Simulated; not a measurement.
# Sn8Ru2Li2, PBE: a self-consistent calculation at fixed positions

Program: an electronic-structure code (development build), plane waves with its own PAW datasets. The cell is strained, with displaced atoms. It was generated, and needn't be a real material.

## Input

Lengths are in Å, energies in eV and positions fractional. Keys for the starting density, mixing and convergence are left out.

```yaml
crystal:
  lattice:
    - [-0.13782, 6.451981, 0.065705]
    - [6.595247, -0.13782, -0.017613]
    - [3.243558, 3.1017, -5.522528]
  atoms:
    - { symbol: Sn, position: [0.686167, 0.529791, 0.274374] }
    - { symbol: Sn, position: [0.522026, 0.027871, 0.26924] }
    - { symbol: Sn, position: [0.017095, 0.19656, 0.285327] }
    - { symbol: Sn, position: [0.215844, 0.718795, 0.256577] }
    - { symbol: Sn, position: [0.764268, 0.282528, 0.715785] }
    - { symbol: Sn, position: [0.969536, 0.809714, 0.732864] }
    - { symbol: Sn, position: [0.495694, 0.982455, 0.6889] }
    - { symbol: Sn, position: [0.256534, 0.454737, 0.760268] }
    - { symbol: Ru, position: [0.246144, 0.30411, 0.464384] }
    - { symbol: Ru, position: [0.766032, 0.7436, 0.500653] }
    - { symbol: Li, position: [0.040411, 0.055356, 0.953513] }
    - { symbol: Li, position: [0.490808, 0.485358, 0.048177] }
kpoints:
  mp_grid: { grid: [3, 3, 3], shift: [0.0, 0.5, 0.0] }
magnetization:
  spin_polarized: false
scf:
  occupations: { method: fermi_dirac }
  lower_state_search: "off"
hamiltonian:
  pseudopotentials: { kind: paw }
  xc: pbe
basis:
  ecutwfc: 420
```

## Result

- Free energy: -60360.9651 eV per cell, -5030.0804 eV per atom (its zero depends on the PAW datasets)
- Energy extrapolated to zero smearing: -60360.8947 eV per cell
- Valence electrons: 150
- k-points at the start of the run: 14
- Spin: not polarised

Electrons near each atom are the smooth valence density's integral over a sphere (radii in Å: Sn 1.40, Ru 1.40, Li 1.40). The spheres may overlap, only waves up to 11 Å⁻¹ are summed, and the values aren't ionic charges.

| Atom | Electrons |
|---|---|
| Sn 1 | 12.40 |
| Sn 2 | 12.33 |
| Sn 3 | 12.44 |
| Sn 4 | 12.41 |
| Sn 5 | 12.38 |
| Sn 6 | 12.34 |
| Sn 7 | 12.40 |
| Sn 8 | 12.33 |
| Ru 9 | 15.44 |
| Ru 10 | 15.26 |
| Li 11 | 3.03 |
| Li 12 | 3.20 |

Long-wave Fourier components of the smooth valence density, as its integral over the cell times exp(-iG·r), in electrons:

| h k l | d, Å | Re | Im |
|---|---|---|---|
| 0 1 1 | 5.678 | 0.01 | 2.71 |
| 0 1 0 | 5.654 | -1.45 | -2.29 |
| 1 0 0 | 5.623 | -0.01 | 0.71 |
| 0 0 1 | 5.546 | -35.9 | -3.72 |
| 1 0 1 | 5.526 | -4.46 | -0.77 |
| 1 -1 0 | 4.709 | 6.22 | 3.90 |
| 1 1 1 | 4.514 | 1.89 | -3.77 |
| 1 -1 -1 | 3.622 | -12.7 | 1.02 |
| 1 -1 1 | 3.558 | -12.1 | -3.97 |
| 1 1 0 | 3.520 | -15.0 | 5.91 |
| 1 1 2 | 3.483 | -18.2 | -3.64 |
| 0 2 1 | 3.295 | -7.63 | -4.90 |
| 1 0 -1 | 3.235 | 4.14 | -7.62 |
| 0 1 2 | 3.231 | 2.29 | -4.55 |

This state isn't known to be the ground state.
